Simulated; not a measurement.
# S8CuHfCr4, r2SCAN: a self-consistent calculation at fixed positions

Program: an electronic-structure code (development build), plane waves with its own PAW datasets. The cell is a known structure type with other elements put in, at an estimated volume. It was generated, and needn't be a real material.

## Input

Lengths are in Å, energies in eV and positions fractional. Keys for the starting density, mixing and convergence are left out.

```yaml
crystal:
  lattice:
    - [0.0, 4.989995, 4.989995]
    - [4.989995, 0.0, 4.989995]
    - [4.989995, 4.989995, 0.0]
  atoms:
    - { symbol: S, position: [0.6148, 0.6148, 0.6148] }
    - { symbol: S, position: [0.1556, 0.6148, 0.6148] }
    - { symbol: S, position: [0.6148, 0.6148, 0.1556] }
    - { symbol: S, position: [0.6148, 0.1556, 0.6148] }
    - { symbol: S, position: [0.1317, 0.1317, 0.1317] }
    - { symbol: S, position: [0.6049, 0.1317, 0.1317] }
    - { symbol: S, position: [0.1317, 0.1317, 0.6049] }
    - { symbol: S, position: [0.1317, 0.6049, 0.1317] }
    - { symbol: Cu, position: [0.75, 0.75, 0.75] }
    - { symbol: Hf, position: [0.0, 0.0, 0.0] }
    - { symbol: Cr, position: [0.3749, 0.3749, 0.3749] }
    - { symbol: Cr, position: [0.8753, 0.3749, 0.3749] }
    - { symbol: Cr, position: [0.3749, 0.3749, 0.8753] }
    - { symbol: Cr, position: [0.3749, 0.8753, 0.3749] }
kpoints:
  mp_grid: { grid: [3, 3, 3], shift: [0.0, 0.0, 0.0] }
magnetization:
  spin_polarized: false
scf:
  occupations: { method: fermi_dirac, width: 0.0359 }
  lower_state_search: "off"
hamiltonian:
  pseudopotentials: { kind: paw }
  xc: r2scan
basis:
  ecutwfc: 500
```

## Result

- Free energy: -43147.9026 eV per cell, -3081.9930 eV per atom (its zero depends on the PAW datasets)
- Energy extrapolated to zero smearing: -43147.8730 eV per cell
- Valence electrons: 149
- k-points at the start of the run: 4
- Spin: not polarised

Electrons near each atom are the smooth valence density's integral over a sphere (radii in Å: S 1.32, Cu 1.40, Hf 1.40, Cr 1.40). The spheres may overlap, only waves up to 11 Å⁻¹ are summed, and the values aren't ionic charges.

| Atom | Electrons |
|---|---|
| S 1 | 5.45 |
| S 2 | 5.45 |
| S 3 | 5.45 |
| S 4 | 5.45 |
| S 5 | 5.65 |
| S 6 | 5.65 |
| S 7 | 5.65 |
| S 8 | 5.65 |
| Cu 9 | 18.62 |
| Hf 10 | 24.55 |
| Cr 11 | 13.42 |
| Cr 12 | 13.42 |
| Cr 13 | 13.42 |
| Cr 14 | 13.42 |

Long-wave Fourier components of the smooth valence density, as its integral over the cell times exp(-iG·r), in electrons:

| h k l | d, Å | Re | Im |
|---|---|---|---|
| 0 0 1 | 5.762 | 3.20 | -2.01 |
| 0 1 0 | 5.762 | 3.20 | -2.01 |
| 1 0 0 | 5.762 | 3.20 | -2.01 |
| 1 1 1 | 5.762 | 3.20 | 2.01 |
| 0 1 1 | 4.990 | 5.63 | 0.00 |
| 1 0 1 | 4.990 | 5.63 | 0.00 |
| 1 1 0 | 4.990 | 5.63 | 0.00 |
| 1 2 1 | 3.529 | 34.9 | 0.00 |
| 2 1 1 | 3.529 | 34.9 | 0.00 |
| 0 1 -1 | 3.529 | 34.9 | 0.00 |
| 1 0 -1 | 3.529 | 34.9 | 0.00 |
| 1 1 2 | 3.529 | 34.9 | 0.00 |
| 1 -1 0 | 3.529 | 34.9 | 0.00 |
| 0 1 2 | 3.009 | 30.2 | -27.6 |

This state isn't known to be the ground state.
